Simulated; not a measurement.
# Pd10I4Re2, r2SCAN: a self-consistent calculation at fixed positions

Program: an electronic-structure code (development build), plane waves with its own PAW datasets. The cell is a slab in vacuum. It was generated, and needn't be a real material.

## Input

Lengths are in Å, energies in eV and positions fractional. Keys for the starting density, mixing and convergence are left out.

```yaml
crystal:
  lattice:
    - [11.700282, 0.0, 0.0]
    - [0.753664, -4.05033, 0.0]
    - [0.0, 0.0, 23.09078692]
  atoms:
    - { symbol: Pd, position: [0.026893, 0.002148, 0.36811218] }
    - { symbol: Pd, position: [0.201137, 0.878654, 0.5147624] }
    - { symbol: I, position: [0.751208, 0.103679, 0.43959266] }
    - { symbol: I, position: [0.921034, 0.061391, 0.59394324] }
    - { symbol: I, position: [0.485702, 0.711034, 0.4275684] }
    - { symbol: I, position: [0.658477, 0.671397, 0.580546] }
    - { symbol: Pd, position: [0.964911, 0.017957, 0.48627475] }
    - { symbol: Pd, position: [0.171323, 0.947864, 0.63188782] }
    - { symbol: Pd, position: [0.873244, 0.580431, 0.40402116] }
    - { symbol: Pd, position: [0.056412, 0.440752, 0.54865883] }
    - { symbol: Pd, position: [0.237334, 0.880886, 0.40129743] }
    - { symbol: Pd, position: [0.422295, 0.780096, 0.5519571] }
    - { symbol: Pd, position: [0.326211, 0.319713, 0.46768274] }
    - { symbol: Pd, position: [0.511797, 0.248267, 0.63054612] }
    - { symbol: Re, position: [0.118064, 0.461872, 0.44789226] }
    - { symbol: Re, position: [0.295754, 0.349381, 0.58951646] }
kpoints:
  mp_grid: { grid: [2, 5, 1], shift: [0.0, 0.5, 0.0] }
magnetization:
  spin_polarized: false
scf:
  occupations: { method: fermi_dirac, width: 0.1192 }
  lower_state_search: "off"
hamiltonian:
  pseudopotentials: { kind: paw }
  xc: r2scan
efield:
  axis: 3
  dipole_correction: true
basis:
  ecutwfc: 500
```

## Result

- Free energy: -121722.5096 eV per cell, -7607.6569 eV per atom (its zero depends on the PAW datasets)
- Energy extrapolated to zero smearing: -121722.0894 eV per cell
- Valence electrons: 278
- k-points at the start of the run: 6
- Spin: not polarised

Electrons near each atom are the smooth valence density's integral over a sphere (radii in Å: Pd 1.40, I 1.40, Re 1.40). The spheres may overlap, only waves up to 11 Å⁻¹ are summed, and the values aren't ionic charges.

| Atom | Electrons |
|---|---|
| Pd 1 | 17.14 |
| Pd 2 | 17.50 |
| I 3 | 15.15 |
| I 4 | 15.15 |
| I 5 | 15.06 |
| I 6 | 15.07 |
| Pd 7 | 17.43 |
| Pd 8 | 17.15 |
| Pd 9 | 17.26 |
| Pd 10 | 17.47 |
| Pd 11 | 17.32 |
| Pd 12 | 17.25 |
| Pd 13 | 17.40 |
| Pd 14 | 17.07 |
| Re 15 | 13.52 |
| Re 16 | 13.33 |

Long-wave Fourier components of the smooth valence density, as its integral over the cell times exp(-iG·r), in electrons:

| h k l | d, Å | Re | Im |
|---|---|---|---|
| 0 0 1 | 23.091 | -239 | 7.19 |
| 0 0 2 | 11.545 | 140 | -7.55 |
| 1 0 0 | 11.503 | 32.6 | -51.4 |
| 1 0 1 | 10.296 | -20.8 | 23.9 |
| 1 0 -1 | 10.296 | -34.8 | 65.8 |
| 1 0 2 | 8.149 | 6.72 | -0.97 |
| 1 0 -2 | 8.149 | 26.3 | -57.8 |
| 0 0 3 | 7.697 | -30.5 | -0.22 |
| 1 0 3 | 6.397 | 1.92 | -3.62 |
| 1 0 -3 | 6.397 | -13.3 | 33.0 |
| 0 0 4 | 5.773 | -45.2 | 11.0 |
| 2 0 0 | 5.751 | 11.3 | 1.91 |
| 2 0 1 | 5.581 | 4.12 | -0.94 |
| 2 0 -1 | 5.581 | -18.1 | -8.53 |

This state isn't known to be the ground state.
